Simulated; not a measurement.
# Fe2N4C2, PBE: a self-consistent calculation at fixed positions

Program: an electronic-structure code (development build), plane waves with its own PAW datasets. The cell is strained, with displaced atoms. It was generated, and needn't be a real material.

## Input

Lengths are in Å, energies in eV and positions fractional. Keys for the starting density, mixing and convergence are left out.

```yaml
crystal:
  lattice:
    - [1.649985, 2.995835, -0.084866]
    - [-1.592643, 2.962729, -0.010617]
    - [-0.213528, -0.158537, 9.759275]
  atoms:
    - { symbol: Fe, position: [0.025188, 0.980471, 0.499742] }
    - { symbol: Fe, position: [0.013295, 0.997133, 0.997017] }
    - { symbol: "N", position: [0.666261, 0.664896, 0.376552] }
    - { symbol: "N", position: [0.337083, 0.372155, 0.880838] }
    - { symbol: "N", position: [0.677902, 0.671919, 0.11864] }
    - { symbol: "N", position: [0.348921, 0.309182, 0.621035] }
    - { symbol: C, position: [0.671069, 0.651503, 0.251363] }
    - { symbol: C, position: [0.347207, 0.320446, 0.746688] }
kpoints:
  mp_grid: { grid: [6, 6, 2], shift: [0.0, 0.5, 0.5] }
magnetization:
  spin_polarized: false
scf:
  occupations: { method: fermi_dirac }
  lower_state_search: "off"
hamiltonian:
  pseudopotentials: { kind: paw }
  xc: pbe
basis:
  ecutwfc: 420
```

## Result

- Free energy: -10993.8310 eV per cell, -1374.2289 eV per atom (its zero depends on the PAW datasets)
- Energy extrapolated to zero smearing: -10993.6406 eV per cell
- Valence electrons: 60
- k-points at the start of the run: 36
- Spin: not polarised

Electrons near each atom are the smooth valence density's integral over a sphere (radii in Å: Fe 1.40, N 1.02, C 1.06). The spheres may overlap, only waves up to 11 Å⁻¹ are summed, and the values aren't ionic charges.

| Atom | Electrons |
|---|---|
| Fe 1 | 15.25 |
| Fe 2 | 15.32 |
| N 3 | 5.27 |
| N 4 | 5.09 |
| N 5 | 5.11 |
| N 6 | 5.26 |
| C 7 | 5.00 |
| C 8 | 4.93 |

Long-wave Fourier components of the smooth valence density, as the integral over the cell of the density times exp(-iG·r), in electrons:

| h k l | d, Å | Re | Im |
|---|---|---|---|
| 0 0 1 | 9.748 | 0.04 | 0.22 |
| 0 0 2 | 4.874 | 22.4 | 0.49 |
| 0 0 3 | 3.249 | 0.53 | 0.70 |
| 1 1 0 | 2.978 | 14.4 | -0.80 |
| 1 1 -1 | 2.873 | 11.8 | -0.63 |
| 1 0 0 | 2.869 | 13.2 | -2.24 |
| 0 1 0 | 2.824 | 13.4 | 1.68 |
| 1 1 1 | 2.823 | -10.8 | 0.79 |
| 1 0 -1 | 2.793 | -10.5 | 1.19 |
| 0 1 1 | 2.730 | 9.91 | -0.20 |
| 1 0 1 | 2.712 | 10.9 | 0.53 |
| 0 1 -1 | 2.695 | -11.0 | -0.85 |
| 1 1 -2 | 2.578 | 22.1 | -2.50 |
| 1 0 -2 | 2.533 | 21.7 | -3.07 |

This state isn't known to be the ground state. Spin polarisation was switched off, and a magnetic state may lie much lower.
